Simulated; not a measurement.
# OH2, BLYP: a self-consistent calculation at fixed positions

Program: an electronic-structure code (development build), plane waves with its own PAW datasets. The system is an isolated atom, molecule or cluster in a periodic box.

## Input

Lengths are in Å, energies in eV and positions fractional. Keys for the starting density, mixing and convergence are left out.

```yaml
crystal:
  lattice:
    - [9.083716, 0.0, 0.0]
    - [0.0, 9.142239, 0.0]
    - [0.0, 0.0, 9.54434]
  atoms:
    - { symbol: O, position: [0.460646798, 0.471493549, 0.513926129] }
    - { symbol: H, position: [0.490067586, 0.542301996, 0.561584734] }
    - { symbol: H, position: [0.539353202, 0.457698004, 0.438415266] }
kpoints:
  mp_grid: { grid: [1, 1, 1], shift: [0.0, 0.0, 0.0] }
magnetization:
  spin_polarized: false
scf:
  occupations: { method: fermi_dirac, width: 0.0226 }
  lower_state_search: "off"
hamiltonian:
  pseudopotentials: { kind: paw }
  xc: blyp
basis:
  ecutwfc: 420
```

## Result

- Free energy: -600.4680 eV per cell, -200.1560 eV per atom (its zero depends on the PAW datasets)
- Energy extrapolated to zero smearing: -600.4680 eV per cell
- Valence electrons: 8
- k-points at the start of the run: 1
- Spin: not polarised

Electrons near each atom are the smooth valence density's integral over a sphere (radii in Å: O 0.95, H 0.66). The spheres may overlap, only waves up to 11 Å⁻¹ are summed, and the values aren't ionic charges.

| Atom | Electrons |
|---|---|
| O 1 | 6.03 |
| H 2 | 1.48 |
| H 3 | 0.92 |

Long-wave Fourier components of the smooth valence density, as its integral over the cell times exp(-iG·r), in electrons:

| h k l | d, Å | Re | Im |
|---|---|---|---|
| 0 0 1 | 9.544 | -7.58 | 0.55 |
| 0 1 0 | 9.142 | -7.51 | -1.14 |
| 1 0 0 | 9.084 | -7.44 | -1.44 |
| 0 1 1 | 6.602 | 7.14 | 0.57 |
| 0 1 -1 | 6.602 | 7.11 | 1.60 |
| 1 0 1 | 6.580 | 7.23 | 0.86 |
| 1 0 -1 | 6.580 | 6.88 | 1.91 |
| 1 1 0 | 6.444 | 6.78 | 2.41 |
| 1 -1 0 | 6.444 | 7.20 | 0.30 |
| 1 1 1 | 5.341 | -6.61 | -1.86 |
| 1 1 -1 | 5.341 | -6.26 | -2.77 |
| 1 -1 1 | 5.341 | -6.99 | 0.22 |
| 1 -1 -1 | 5.341 | -6.69 | -0.82 |
| 0 0 2 | 4.772 | 6.48 | -0.98 |

This state isn't known to be the ground state.
